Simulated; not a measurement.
# In, a composed functional: a self-consistent calculation at fixed positions

Program: an electronic-structure code (development build), plane waves with its own PAW datasets. The system is an isolated atom, molecule or cluster in a periodic box.

## Input

Lengths are in Å, energies in eV and positions fractional. Keys for the starting density, mixing and convergence are left out.

```yaml
crystal:
  lattice:
    - [8.949289, 0.0, 0.0]
    - [0.0, 11.990824, 0.0]
    - [0.0, 0.0, 9.678664]
  atoms:
    - { symbol: In, position: [0.372278, 0.014287, 0.770014] }
kpoints:
  mp_grid: { grid: [1, 1, 1], shift: [0.0, 0.0, 0.0] }
magnetization:
  spin_polarized: false
scf:
  occupations: { method: fermi_dirac }
  lower_state_search: "off"
hamiltonian:
  pseudopotentials: { kind: paw }
  xc: { exchange: rpw86, correlation: pbe }
basis:
  ecutwfc: 420
```

## Result

- Free energy: -5644.0493 eV per cell, -5644.0493 eV per atom (its zero depends on the PAW datasets)
- Energy extrapolated to zero smearing: -5643.9144 eV per cell
- Valence electrons: 13
- k-points at the start of the run: 1
- Spin: not polarised

Electrons near each atom are the smooth valence density's integral over a sphere (radii in Å: In 1.40). The spheres may overlap, only waves up to 11 Å⁻¹ are summed, and the values aren't ionic charges.

| Atom | Electrons |
|---|---|
| In 1 | 11.23 |

Long-wave Fourier components of the smooth valence density, as its integral over the cell times exp(-iG·r), in electrons:

| h k l | d, Å | Re | Im |
|---|---|---|---|
| 0 1 0 | 11.991 | 12.4 | -1.11 |
| 0 0 1 | 9.679 | 1.52 | 12.0 |
| 1 0 0 | 8.949 | -8.34 | -8.63 |
| 0 1 1 | 7.531 | 2.48 | 11.3 |
| 0 1 -1 | 7.531 | 0.42 | -11.6 |
| 1 1 0 | 7.172 | -8.71 | -7.53 |
| 1 -1 0 | 7.172 | -7.22 | -8.96 |
| 1 0 1 | 6.571 | 7.06 | -8.79 |
| 1 0 -1 | 6.571 | -9.03 | 6.76 |
| 0 2 0 | 5.995 | 10.8 | -1.96 |
| 1 1 1 | 5.762 | 6.00 | -9.03 |
| 1 1 -1 | 5.762 | -8.06 | 7.25 |
| 1 -1 1 | 5.762 | 7.52 | -7.81 |
| 1 -1 -1 | 5.762 | -9.23 | 5.70 |

This state isn't known to be the ground state.
